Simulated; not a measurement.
# YPr2Ga3Mg3, PBE: a self-consistent calculation at fixed positions

Program: an electronic-structure code (development build), plane waves with its own PAW datasets. The cell is a crystal's, with a point defect. It was generated, and needn't be a real material.

## Input

Lengths are in Å, energies in eV and positions fractional. Keys for the starting density, mixing and convergence are left out.

```yaml
crystal:
  lattice:
    - [3.752617, 6.462946, 0.014483]
    - [-3.792519, 6.485983, 0.022793]
    - [-0.005034, 0.013038, 4.429566]
  atoms:
    - { symbol: "Y", position: [0.410122, 0.617207, 0.957412] }
    - { symbol: Pr, position: [0.57881, 0.998888, 0.979373] }
    - { symbol: Pr, position: [0.001502, 0.377179, 0.977458] }
    - { symbol: Ga, position: [0.00831, 0.997672, 0.054503] }
    - { symbol: Ga, position: [0.315107, 0.332447, 0.432342] }
    - { symbol: Ga, position: [0.645962, 0.654709, 0.474658] }
    - { symbol: Mg, position: [0.753719, 0.218336, 0.627073] }
    - { symbol: Mg, position: [0.33791, 0.94519, 0.471606] }
    - { symbol: Mg, position: [0.966148, 0.752643, 0.564257] }
kpoints:
  mp_grid: { grid: [3, 3, 4], shift: [0.0, 0.0, 0.0] }
magnetization:
  spin_polarized: false
scf:
  occupations: { method: fermi_dirac }
  lower_state_search: "off"
hamiltonian:
  pseudopotentials: { kind: paw }
  xc: pbe
basis:
  ecutwfc: 420
```

## Result

- Free energy: -34838.6961 eV per cell, -3870.9662 eV per atom (its zero depends on the PAW datasets)
- Energy extrapolated to zero smearing: -34838.1842 eV per cell
- Valence electrons: 106
- k-points at the start of the run: 19
- Spin: not polarised

Electrons near each atom are the smooth valence density's integral over a sphere (radii in Å: Y 1.40, Pr 1.40, Ga 1.40, Mg 1.40). The spheres may overlap, only waves up to 11 Å⁻¹ are summed, and the values aren't ionic charges.

| Atom | Electrons |
|---|---|
| Y 1 | 8.84 |
| Pr 2 | 10.49 |
| Pr 3 | 10.43 |
| Ga 4 | 12.06 |
| Ga 5 | 11.99 |
| Ga 6 | 12.24 |
| Mg 7 | 9.04 |
| Mg 8 | 9.23 |
| Mg 9 | 8.92 |

Long-wave Fourier components of the smooth valence density, as its integral over the cell times exp(-iG·r), in electrons:

| h k l | d, Å | Re | Im |
|---|---|---|---|
| 0 1 0 | 6.537 | 6.05 | 1.70 |
| 1 0 0 | 6.502 | -2.26 | 1.26 |
| 1 1 0 | 6.474 | -1.78 | -4.54 |
| 0 0 1 | 4.429 | -7.85 | 2.14 |
| 1 -1 0 | 3.772 | 8.72 | 5.35 |
| 1 2 0 | 3.756 | 16.2 | 3.36 |
| 2 1 0 | 3.737 | 12.5 | 11.5 |
| 0 1 1 | 3.675 | 8.91 | -6.90 |
| 1 1 1 | 3.666 | 7.50 | 3.56 |
| 1 0 1 | 3.662 | 2.13 | 1.38 |
| 1 0 -1 | 3.659 | 21.4 | -2.25 |
| 0 1 -1 | 3.659 | 8.59 | -3.64 |
| 1 1 -1 | 3.646 | 13.6 | -6.21 |
| 0 2 0 | 3.268 | -0.40 | 2.30 |

This state isn't known to be the ground state.
